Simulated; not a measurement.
# Zn2CuAs2Br8, r2SCAN: a self-consistent calculation at fixed positions

Program: an electronic-structure code (development build), plane waves with its own PAW datasets. The cell is a known structure type with other elements put in, at an estimated volume. It was generated, and needn't be a real material.

## Input

Lengths are in Å, energies in eV and positions fractional. Keys for the starting density, mixing and convergence are left out.

```yaml
crystal:
  lattice:
    - [6.793026, 0.0, 0.0]
    - [0.628402, 8.986492, 0.0]
    - [-2.706827, -2.351748, 6.097027]
  atoms:
    - { symbol: Zn, position: [0.2332, 0.1855, 0.742] }
    - { symbol: Zn, position: [0.7668, 0.8145, 0.258] }
    - { symbol: Cu, position: [0.5, 0.5, 0.5] }
    - { symbol: As, position: [0.8607, 0.2785, 0.136] }
    - { symbol: As, position: [0.1393, 0.7215, 0.864] }
    - { symbol: Br, position: [0.18, 0.342, 0.123] }
    - { symbol: Br, position: [0.82, 0.658, 0.877] }
    - { symbol: Br, position: [0.892, 0.116, 0.339] }
    - { symbol: Br, position: [0.108, 0.884, 0.661] }
    - { symbol: Br, position: [0.65, 0.163, 0.755] }
    - { symbol: Br, position: [0.35, 0.837, 0.245] }
    - { symbol: Br, position: [0.748, 0.527, 0.283] }
    - { symbol: Br, position: [0.252, 0.473, 0.717] }
kpoints:
  mp_grid: { grid: [3, 2, 3], shift: [0.5, 0.5, 0.5] }
magnetization:
  spin_polarized: false
scf:
  occupations: { method: gaussian, width: 0.0264 }
  lower_state_search: "off"
hamiltonian:
  pseudopotentials: { kind: paw }
  xc: r2scan
basis:
  ecutwfc: 500
```

## Result

- Free energy: -45352.8411 eV per cell, -3488.6801 eV per atom (its zero depends on the PAW datasets)
- Energy extrapolated to zero smearing: -45352.8403 eV per cell
- Valence electrons: 129
- k-points at the start of the run: 9
- Spin: not polarised

Electrons near each atom are the smooth valence density's integral over a sphere (radii in Å: Zn 1.40, Cu 1.40, As 1.40, Br 1.40). The spheres may overlap, only waves up to 11 Å⁻¹ are summed, and the values aren't ionic charges.

| Atom | Electrons |
|---|---|
| Zn 1 | 11.00 |
| Zn 2 | 11.00 |
| Cu 3 | 18.04 |
| As 4 | 14.26 |
| As 5 | 14.26 |
| Br 6 | 6.19 |
| Br 7 | 6.19 |
| Br 8 | 6.17 |
| Br 9 | 6.17 |
| Br 10 | 6.12 |
| Br 11 | 6.12 |
| Br 12 | 6.21 |
| Br 13 | 6.21 |

Long-wave Fourier components of the smooth valence density, as its integral over the cell times exp(-iG·r), in electrons:

| h k l | d, Å | Re | Im |
|---|---|---|---|
| 0 1 0 | 8.384 | -17.5 | 0.00 |
| 1 0 0 | 6.257 | 8.50 | 0.00 |
| 0 0 1 | 6.097 | -1.24 | 0.00 |
| 0 1 -1 | 6.081 | 8.93 | 0.00 |
| 1 0 -1 | 5.563 | -9.89 | 0.00 |
| 1 1 -1 | 5.312 | 5.91 | 0.00 |
| 1 -1 0 | 5.213 | 13.5 | 0.00 |
| 1 1 0 | 4.837 | 17.5 | 0.00 |
| 0 1 1 | 4.256 | 7.42 | 0.00 |
| 0 2 -1 | 4.239 | -58.7 | 0.00 |
| 0 2 0 | 4.192 | -17.4 | 0.00 |
| 1 -1 -1 | 4.165 | -48.0 | 0.00 |
| 1 2 -1 | 3.863 | 18.4 | 0.00 |
| 1 -1 1 | 3.787 | -9.52 | 0.00 |

This state isn't known to be the ground state.
